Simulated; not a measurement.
# Y6FeSn2, r2SCAN with spin-orbit coupling: a self-consistent calculation at fixed positions

Program: an electronic-structure code (development build), plane waves with its own PAW datasets. The cell is a known structure type with other elements put in, then strained and with its atoms displaced. It was generated, and needn't be a real material.

## Input

Lengths are in Å, energies in eV and positions fractional. Keys for the starting density, mixing and convergence are left out.

```yaml
crystal:
  lattice:
    - [8.028274, -0.323058, 0.195419]
    - [-4.293914, 6.943169, -0.092701]
    - [0.10044, 0.002972, 4.123056]
  atoms:
    - { symbol: "Y", position: [0.215855, 0.98235, 0.999192] }
    - { symbol: "Y", position: [0.775613, 0.766095, 0.003526] }
    - { symbol: "Y", position: [0.991771, 0.203971, 0.969494] }
    - { symbol: "Y", position: [0.618263, 0.023121, 0.491016] }
    - { symbol: "Y", position: [0.390345, 0.398616, 0.541807] }
    - { symbol: "Y", position: [0.018997, 0.596943, 0.441271] }
    - { symbol: Fe, position: [0.036993, 0.008544, 0.537004] }
    - { symbol: Sn, position: [0.343313, 0.672385, 0.970899] }
    - { symbol: Sn, position: [0.662288, 0.350353, 0.987087] }
kpoints:
  mp_grid: { grid: [3, 3, 5], shift: [0.0, 0.0, 0.0] }
magnetization:
  noncollinear: true
  spin_orbit: true
scf:
  occupations: { method: fermi_dirac, width: 0.0301 }
hamiltonian:
  pseudopotentials: { kind: paw_fr }
  xc: r2scan
basis:
  ecutwfc: 500
```

## Result

- Free energy: -39673.4909 eV per cell, -4408.1657 eV per atom (its zero depends on the PAW datasets)
- Energy extrapolated to zero smearing: -39673.4760 eV per cell
- Valence electrons: 110
- k-points at the start of the run: 23
- Spin: spinor wavefunctions, with every site's spin moment under 0.01 μB

Electrons near each atom are the smooth valence density's integral over a sphere (radii in Å: Y 1.40, Fe 1.40, Sn 1.40). The spheres may overlap, only waves up to 11 Å⁻¹ are summed, and the values aren't ionic charges.

| Atom | Electrons |
|---|---|
| Y 1 | 9.16 |
| Y 2 | 9.08 |
| Y 3 | 9.13 |
| Y 4 | 8.84 |
| Y 5 | 8.92 |
| Y 6 | 8.88 |
| Fe 7 | 15.97 |
| Sn 8 | 12.53 |
| Sn 9 | 12.50 |

Long-wave Fourier components of the smooth valence density, as its integral over the cell times exp(-iG·r), in electrons:

| h k l | d, Å | Re | Im |
|---|---|---|---|
| 1 -1 0 | 7.147 | 10.0 | -2.70 |
| 0 1 0 | 6.765 | 8.74 | -0.06 |
| 1 0 0 | 6.654 | 9.13 | -3.39 |
| 0 0 1 | 4.119 | 8.11 | 6.02 |
| 1 -2 0 | 4.073 | 18.7 | 3.58 |
| 2 -1 0 | 4.000 | 18.6 | -7.06 |
| 1 1 0 | 3.799 | 22.5 | -0.33 |
| 1 -1 1 | 3.634 | -9.83 | 5.88 |
| 2 -2 0 | 3.573 | 6.39 | -4.85 |
| 1 0 1 | 3.571 | -7.54 | 3.29 |
| 0 1 1 | 3.525 | -7.32 | 5.68 |
| 0 1 -1 | 3.511 | -12.7 | 1.21 |
| 1 -1 -1 | 3.507 | -5.12 | -5.85 |
| 1 0 -1 | 3.437 | -12.5 | 4.25 |

A later search on this cell and these settings reached a state 21 meV per atom lower, so the state above isn't the ground state.
